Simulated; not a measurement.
# Ba2Ru2F8, a composed functional: a self-consistent calculation at fixed positions

Program: an electronic-structure code (development build), plane waves with its own PAW datasets. The cell is a known structure type with other elements put in, at an estimated volume. It was generated, and needn't be a real material.

## Input

Lengths are in Å, energies in eV and positions fractional. Keys for the starting density, mixing and convergence are left out.

```yaml
crystal:
  lattice:
    - [4.188392, 0.0, 0.0]
    - [2.094196, -7.297033, 0.0]
    - [0.0, 0.0, -5.848704]
  atoms:
    - { symbol: Ba, position: [0.14581, 0.70838, 0.24417] }
    - { symbol: Ba, position: [0.85419, 0.29162, 0.74417] }
    - { symbol: Ru, position: [0.41216, 0.17568, 0.2805] }
    - { symbol: Ru, position: [0.58784, 0.82432, 0.7805] }
    - { symbol: F, position: [0.302, 0.396, 0.4826] }
    - { symbol: F, position: [0.698, 0.604, 0.9826] }
    - { symbol: F, position: [0.3329, 0.3342, 0.0107] }
    - { symbol: F, position: [0.6671, 0.6658, 0.5107] }
    - { symbol: F, position: [0.5243, 0.9514, 0.0939] }
    - { symbol: F, position: [0.4757, 0.0486, 0.5939] }
    - { symbol: F, position: [0.9202, 0.1596, 0.2853] }
    - { symbol: F, position: [0.0798, 0.8404, 0.7853] }
kpoints:
  mp_grid: { grid: [5, 3, 3], shift: [0.5, 0.5, 0.5] }
magnetization:
  spin_polarized: false
scf:
  occupations: { method: fermi_dirac }
  lower_state_search: "off"
hamiltonian:
  pseudopotentials: { kind: paw }
  xc:
    exchange: { pbe: { weight: 1.0, kappa: 0.748, mu: 0.124 } }
    correlation: pbe
basis:
  ecutwfc: 420
```

## Result

- Free energy: -29716.9407 eV per cell, -2476.4117 eV per atom (its zero depends on the PAW datasets)
- Energy extrapolated to zero smearing: -29716.8894 eV per cell
- Valence electrons: 108
- k-points at the start of the run: 16
- Spin: not polarised

Electrons near each atom are the smooth valence density's integral over a sphere (radii in Å: Ba 1.40, Ru 1.40, F 0.96). The spheres may overlap, only waves up to 11 Å⁻¹ are summed, and the values aren't ionic charges.

| Atom | Electrons |
|---|---|
| Ba 1 | 7.34 |
| Ba 2 | 7.34 |
| Ru 3 | 15.56 |
| Ru 4 | 15.56 |
| F 5 | 6.73 |
| F 6 | 6.73 |
| F 7 | 6.74 |
| F 8 | 6.74 |
| F 9 | 6.76 |
| F 10 | 6.76 |
| F 11 | 6.70 |
| F 12 | 6.70 |

Long-wave Fourier components of the smooth valence density, as its integral over the cell times exp(-iG·r), in electrons:

| h k l | d, Å | Re | Im |
|---|---|---|---|
| 0 1 0 | 7.297 | 11.5 | 0.00 |
| 0 1 1 | 4.564 | -20.5 | 6.99 |
| 0 1 -1 | 4.564 | 20.5 | 6.99 |
| 1 0 0 | 4.026 | -25.2 | 0.00 |
| 1 1 0 | 4.026 | -25.2 | 0.00 |
| 0 2 0 | 3.648 | -19.4 | 0.00 |
| 1 0 1 | 3.316 | -12.7 | 2.97 |
| 1 0 -1 | 3.316 | 12.7 | 2.97 |
| 1 1 1 | 3.316 | 12.7 | -2.97 |
| 1 1 -1 | 3.316 | -12.7 | -2.97 |
| 1 2 0 | 3.174 | 6.05 | 0.00 |
| 1 -1 0 | 3.174 | 6.05 | 0.00 |
| 0 2 1 | 3.096 | -23.7 | 9.45 |
| 0 2 -1 | 3.096 | 23.7 | 9.45 |

This state isn't known to be the ground state.
